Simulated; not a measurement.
# O8Sb2V2, a composed functional: a self-consistent calculation at fixed positions

Program: an electronic-structure code (development build), plane waves with its own PAW datasets. The cell is a known structure type with other elements put in, at an estimated volume. It was generated, and needn't be a real material.

## Input

Lengths are in Å, energies in eV and positions fractional. Keys for the starting density, mixing and convergence are left out.

```yaml
crystal:
  lattice:
    - [2.77326644, 4.14066442, 0.0]
    - [2.77326644, -4.14066442, 0.0]
    - [0.0, 0.0, -6.64442937]
  atoms:
    - { symbol: O, position: [0.7038, 0.7778, 0.75] }
    - { symbol: O, position: [0.2962, 0.2222, 0.25] }
    - { symbol: O, position: [0.7778, 0.7038, 0.25] }
    - { symbol: O, position: [0.2222, 0.2962, 0.75] }
    - { symbol: Sb, position: [0.3501, 0.6499, 0.75] }
    - { symbol: Sb, position: [0.6499, 0.3501, 0.25] }
    - { symbol: V, position: [0.0, 0.0, 0.0] }
    - { symbol: V, position: [0.0, 0.0, 0.5] }
    - { symbol: O, position: [0.243, 0.757, 0.9491] }
    - { symbol: O, position: [0.757, 0.243, 0.4491] }
    - { symbol: O, position: [0.757, 0.243, 0.0509] }
    - { symbol: O, position: [0.243, 0.757, 0.5509] }
kpoints:
  mp_grid: { grid: [4, 4, 3], shift: [0.5, 0.5, 0.5] }
magnetization:
  spin_polarized: false
scf:
  occupations: { method: fermi_dirac }
  lower_state_search: "off"
hamiltonian:
  pseudopotentials: { kind: paw }
  xc: { exchange: { slater: 0.62, b88: 0.38 }, correlation: pbe }
basis:
  ecutwfc: 420
```

## Result

- Free energy: -22887.6326 eV per cell, -1907.3027 eV per atom (its zero depends on the PAW datasets)
- Energy extrapolated to zero smearing: -22887.3706 eV per cell
- Valence electrons: 104
- k-points at the start of the run: 12
- Spin: not polarised

Electrons near each atom are the smooth valence density's integral over a sphere (radii in Å: O 0.95, Sb 1.40, V 1.40). The spheres may overlap, only waves up to 11 Å⁻¹ are summed, and the values aren't ionic charges.

| Atom | Electrons |
|---|---|
| O 1 | 5.95 |
| O 2 | 5.95 |
| O 3 | 5.95 |
| O 4 | 5.95 |
| Sb 5 | 17.55 |
| Sb 6 | 17.55 |
| V 7 | 12.02 |
| V 8 | 12.02 |
| O 9 | 6.01 |
| O 10 | 6.01 |
| O 11 | 6.01 |
| O 12 | 6.01 |

Long-wave Fourier components of the smooth valence density, as its integral over the cell times exp(-iG·r), in electrons:

| h k l | d, Å | Re | Im |
|---|---|---|---|
| 0 1 0 | 4.608 | 7.00 | 0.00 |
| 1 0 0 | 4.608 | 7.00 | 0.00 |
| 1 -1 0 | 4.141 | 10.6 | 0.00 |
| 0 1 1 | 3.787 | -23.1 | 0.00 |
| 0 1 -1 | 3.787 | 23.1 | 0.00 |
| 1 0 1 | 3.787 | 23.1 | 0.00 |
| 1 0 -1 | 3.787 | -23.1 | 0.00 |
| 1 -1 1 | 3.514 | -26.7 | 0.00 |
| 1 -1 -1 | 3.514 | 26.7 | 0.00 |
| 0 0 2 | 3.322 | -5.08 | 0.00 |
| 1 1 0 | 2.773 | 32.0 | 0.00 |
| 0 1 2 | 2.695 | 26.2 | 0.00 |
| 0 1 -2 | 2.695 | 26.2 | 0.00 |
| 1 0 2 | 2.695 | 26.2 | 0.00 |

This state isn't known to be the ground state.
